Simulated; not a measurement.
# In2N2, PBEsol: a self-consistent calculation at fixed positions

Program: an electronic-structure code (development build), plane waves with its own PAW datasets. The cell matches entry 1010169 of the Crystallography Open Database, at 1.050 times its volume per atom.

## Input

Lengths are in Å, energies in eV and positions fractional. Keys for the starting density, mixing and convergence are left out.

```yaml
crystal:
  lattice:
    - [3.590342, 0.0, 0.0]
    - [-1.795171, 3.10933, 0.0]
    - [0.0, 0.0, 5.7854]
  atoms:
    - { symbol: In, position: [0.3333, 0.6667, 0.0], spin: 0.25 }
    - { symbol: In, position: [0.6666, 0.3333, 0.5], spin: 0.25 }
    - { symbol: "N", position: [0.3333, 0.6667, 0.375], spin: 0.25 }
    - { symbol: "N", position: [0.6666, 0.3333, 0.875], spin: 0.25 }
kpoints:
  mp_grid: { grid: [6, 6, 3], shift: [0.0, 0.0, 0.5] }
magnetization:
  spin_polarized: true
scf:
  occupations: { method: fermi_dirac, width: 0.0214 }
hamiltonian:
  pseudopotentials: { kind: paw }
  xc: pbesol
basis:
  ecutwfc: 420
total_charge: -1.0
```

## Result

- Free energy: -11796.5301 eV per cell, -2949.1325 eV per atom (its zero depends on the PAW datasets)
- Energy extrapolated to zero smearing: -11796.5283 eV per cell
- Valence electrons: 37
- k-points at the start of the run: 26
- Spin: collinear, with every site's spin moment under 0.01 μB

Electrons near each atom are the smooth valence density's integral over a sphere (radii in Å: In 1.40, N 1.02). The spheres may overlap, only waves up to 11 Å⁻¹ are summed, and the values aren't ionic charges.

| Atom | Electrons |
|---|---|
| In 1 | 11.83 |
| In 2 | 11.83 |
| N 3 | 4.87 |
| N 4 | 4.87 |

Long-wave Fourier components of the smooth valence density, as its integral over the cell times exp(-iG·r), in electrons:

| h k l | d, Å | Re | Im |
|---|---|---|---|
| 0 1 0 | 3.109 | -11.4 | 0.00 |
| 1 0 0 | 3.109 | -11.4 | 0.00 |
| 1 -1 0 | 3.109 | -11.4 | 0.00 |
| 0 0 2 | 2.893 | 14.6 | 6.77 |
| 0 1 1 | 2.739 | 3.92 | 8.11 |
| 0 1 -1 | 2.739 | -3.92 | 8.11 |
| 1 0 1 | 2.739 | -3.92 | -8.11 |
| 1 0 -1 | 2.739 | 3.92 | -8.10 |
| 1 -1 1 | 2.739 | 3.92 | 8.11 |
| 1 -1 -1 | 2.739 | -3.92 | 8.10 |
| 0 1 2 | 2.118 | -5.19 | -2.24 |
| 0 1 -2 | 2.118 | -5.19 | 2.24 |
| 1 0 2 | 2.118 | -5.19 | -2.25 |
| 1 0 -2 | 2.118 | -5.19 | 2.24 |

This state isn't known to be the ground state.
